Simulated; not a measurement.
# Cs2F6Ge, PBE: a self-consistent calculation at fixed positions

Program: an electronic-structure code (development build), plane waves with its own PAW datasets. The cell is a known structure type with other elements put in, at an estimated volume. It was generated, and needn't be a real material.

## Input

Lengths are in Å, energies in eV and positions fractional. Keys for the starting density, mixing and convergence are left out.

```yaml
crystal:
  lattice:
    - [5.854265, 0.0, 0.0]
    - [-2.927132, 5.069944, 0.0]
    - [0.0, 0.0, 4.818201]
  atoms:
    - { symbol: Cs, position: [0.3333, 0.6667, 0.695] }
    - { symbol: Cs, position: [0.6667, 0.3333, 0.305] }
    - { symbol: F, position: [0.144, 0.856, 0.213] }
    - { symbol: F, position: [0.144, 0.288, 0.213] }
    - { symbol: F, position: [0.712, 0.856, 0.213] }
    - { symbol: F, position: [0.856, 0.144, 0.787] }
    - { symbol: F, position: [0.288, 0.144, 0.787] }
    - { symbol: F, position: [0.856, 0.712, 0.787] }
    - { symbol: Ge, position: [0.0, 0.0, 0.0] }
kpoints:
  mp_grid: { grid: [4, 4, 4], shift: [0.0, 0.0, 0.5] }
magnetization:
  spin_polarized: false
scf:
  occupations: { method: fermi_dirac }
  lower_state_search: "off"
hamiltonian:
  pseudopotentials: { kind: paw }
  xc: pbe
basis:
  ecutwfc: 420
```

## Result

- Free energy: -20494.1000 eV per cell, -2277.1222 eV per atom (its zero depends on the PAW datasets)
- Energy extrapolated to zero smearing: -20494.1000 eV per cell
- Valence electrons: 74
- k-points at the start of the run: 20
- Spin: not polarised

Electrons near each atom are the smooth valence density's integral over a sphere (radii in Å: Cs 1.40, F 0.96, Ge 1.40). The spheres may overlap, only waves up to 11 Å⁻¹ are summed, and the values aren't ionic charges.

| Atom | Electrons |
|---|---|
| Cs 1 | 6.75 |
| Cs 2 | 6.75 |
| F 3 | 6.77 |
| F 4 | 6.77 |
| F 5 | 6.77 |
| F 6 | 6.77 |
| F 7 | 6.77 |
| F 8 | 6.77 |
| Ge 9 | 15.64 |

Long-wave Fourier components of the smooth valence density, as the integral over the cell of the density times exp(-iG·r), in electrons:

| h k l | d, Å | Re | Im |
|---|---|---|---|
| 0 1 0 | 5.070 | 18.7 | 0.00 |
| 1 0 0 | 5.070 | 18.7 | 0.00 |
| 1 -1 0 | 5.070 | 18.7 | 0.00 |
| 0 0 1 | 4.818 | 16.5 | 0.00 |
| 0 1 1 | 3.493 | 14.6 | 0.00 |
| 0 1 -1 | 3.493 | 13.7 | 0.00 |
| 1 0 1 | 3.493 | 13.7 | 0.00 |
| 1 0 -1 | 3.493 | 14.6 | 0.00 |
| 1 -1 1 | 3.493 | 14.6 | 0.00 |
| 1 -1 -1 | 3.493 | 13.7 | 0.00 |
| 1 1 0 | 2.927 | 6.08 | 0.00 |
| 1 -2 0 | 2.927 | 6.08 | 0.00 |
| 2 -1 0 | 2.927 | 6.08 | 0.00 |
| 0 2 0 | 2.535 | -6.86 | 0.00 |

This state isn't known to be the ground state.
